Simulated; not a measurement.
# Er2Ni2Si4, PBE: a self-consistent calculation at fixed positions

Program: an electronic-structure code (development build), plane waves with its own PAW datasets. The cell is a known structure type with other elements put in, then strained and with its atoms displaced. It was generated, and needn't be a real material.

## Input

Lengths are in Å, energies in eV and positions fractional. Keys for the starting density, mixing and convergence are left out.

```yaml
crystal:
  lattice:
    - [3.95496, 0.016438, -0.004346]
    - [1.945435, -7.775962, -0.002782]
    - [0.004295, -0.000309, -4.011082]
  atoms:
    - { symbol: Er, position: [0.111456, 0.796944, 0.715885] }
    - { symbol: Er, position: [0.913921, 0.209394, 0.215572] }
    - { symbol: Ni, position: [0.27978, 0.33683, 0.727435] }
    - { symbol: Ni, position: [0.703804, 0.644672, 0.252362] }
    - { symbol: Si, position: [0.773999, 0.514412, 0.757525] }
    - { symbol: Si, position: [0.258511, 0.52465, 0.190973] }
    - { symbol: Si, position: [0.463888, 0.056565, 0.766253] }
    - { symbol: Si, position: [0.57169, 0.907423, 0.252362] }
kpoints:
  mp_grid: { grid: [5, 3, 5], shift: [0.0, 0.0, 0.0] }
magnetization:
  spin_polarized: false
scf:
  occupations: { method: fermi_dirac }
  lower_state_search: "off"
hamiltonian:
  pseudopotentials: { kind: paw }
  xc: pbe
basis:
  ecutwfc: 420
```

## Result

- Free energy: -38399.4837 eV per cell, -4799.9355 eV per atom (its zero depends on the PAW datasets)
- Energy extrapolated to zero smearing: -38398.9424 eV per cell
- Valence electrons: 96
- k-points at the start of the run: 38
- Spin: not polarised

Electrons near each atom are the smooth valence density's integral over a sphere (radii in Å: Er 1.40, Ni 1.38, Si 1.40). The spheres may overlap, only waves up to 11 Å⁻¹ are summed, and the values aren't ionic charges.

| Atom | Electrons |
|---|---|
| Er 1 | 20.23 |
| Er 2 | 20.09 |
| Ni 3 | 18.11 |
| Ni 4 | 18.63 |
| Si 5 | 3.83 |
| Si 6 | 3.78 |
| Si 7 | 3.82 |
| Si 8 | 3.98 |

Long-wave Fourier components of the smooth valence density, as its integral over the cell times exp(-iG·r), in electrons:

| h k l | d, Å | Re | Im |
|---|---|---|---|
| 0 1 0 | 7.784 | -9.06 | 0.15 |
| 0 0 1 | 4.011 | -1.35 | 0.02 |
| 0 2 0 | 3.892 | -33.6 | -0.50 |
| 1 0 0 | 3.841 | 16.7 | -2.17 |
| 1 1 0 | 3.826 | 2.19 | -4.80 |
| 0 1 1 | 3.566 | -4.06 | -2.88 |
| 0 1 -1 | 3.565 | 5.19 | -7.18 |
| 1 -1 0 | 3.158 | 14.1 | 0.83 |
| 1 2 0 | 3.133 | 13.6 | 5.81 |
| 0 2 1 | 2.793 | -36.0 | -6.55 |
| 0 2 -1 | 2.793 | 38.3 | -2.90 |
| 1 0 1 | 2.777 | 40.4 | 4.96 |
| 1 1 1 | 2.771 | -33.5 | -5.21 |
| 1 0 -1 | 2.771 | -39.2 | 4.47 |

This state isn't known to be the ground state.
